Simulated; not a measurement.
# F6TiAg, a composed functional: a self-consistent calculation at fixed positions

Program: an electronic-structure code (development build), plane waves with its own PAW datasets. The cell is a slab in vacuum. It was generated, and needn't be a real material.

## Input

Lengths are in Å, energies in eV and positions fractional. Keys for the starting density, mixing and convergence are left out.

```yaml
crystal:
  lattice:
    - [5.226578, 0.0, 0.0]
    - [-2.263418, 4.689432, 0.0]
    - [0.0, 0.0, 17.521714]
  atoms:
    - { symbol: F, position: [0.481244, 0.818172, 0.093764] }
    - { symbol: F, position: [0.140082, 0.551486, 0.239384] }
    - { symbol: Ti, position: [0.458245, 0.50427, 0.026534] }
    - { symbol: F, position: [0.175351, 0.212791, 0.098626] }
    - { symbol: F, position: [0.459627, 0.108773, 0.231948] }
    - { symbol: F, position: [0.722703, 0.499244, 0.090853] }
    - { symbol: F, position: [0.851588, 0.944833, 0.230364] }
    - { symbol: Ag, position: [0.818415, 0.239118, 0.165539] }
kpoints:
  mp_grid: { grid: [4, 4, 1], shift: [0.5, 0.0, 0.0] }
magnetization:
  spin_polarized: false
scf:
  occupations: { method: fermi_dirac }
  lower_state_search: "off"
hamiltonian:
  pseudopotentials: { kind: paw }
  xc: { exchange: { slater: 0.77, b88: 0.23 }, correlation: lyp }
basis:
  ecutwfc: 420
```

## Result

- Free energy: -14633.0193 eV per cell, -1829.1274 eV per atom (its zero depends on the PAW datasets)
- Energy extrapolated to zero smearing: -14632.7959 eV per cell
- Valence electrons: 73
- k-points at the start of the run: 8
- Spin: not polarised

Electrons near each atom are the smooth valence density's integral over a sphere (radii in Å: F 0.96, Ti 1.40, Ag 1.40). The spheres may overlap, only waves up to 11 Å⁻¹ are summed, and the values aren't ionic charges.

| Atom | Electrons |
|---|---|
| F 1 | 6.57 |
| F 2 | 6.43 |
| Ti 3 | 11.18 |
| F 4 | 6.58 |
| F 5 | 6.46 |
| F 6 | 6.68 |
| F 7 | 6.49 |
| Ag 8 | 18.02 |

Long-wave Fourier components of the smooth valence density, as the integral over the cell of the density times exp(-iG·r), in electrons:

| h k l | d, Å | Re | Im |
|---|---|---|---|
| 0 0 1 | 17.522 | 40.1 | -50.8 |
| 0 0 2 | 8.761 | -11.1 | -42.3 |
| 0 0 3 | 5.841 | -17.9 | -5.75 |
| 1 0 0 | 4.707 | -5.27 | 10.1 |
| 0 1 0 | 4.689 | -5.40 | -15.5 |
| 1 0 1 | 4.546 | 0.68 | 1.58 |
| 1 0 -1 | 4.546 | -19.0 | 8.17 |
| 0 1 1 | 4.530 | -22.7 | -10.9 |
| 0 1 -1 | 4.530 | 3.98 | -4.71 |
| 1 -1 0 | 4.418 | -4.66 | 12.2 |
| 0 0 4 | 4.380 | 2.57 | 1.48 |
| 1 -1 1 | 4.284 | 13.5 | 18.1 |
| 1 -1 -1 | 4.284 | -4.19 | -4.79 |
| 1 0 2 | 4.146 | -3.63 | -5.47 |

This state isn't known to be the ground state.
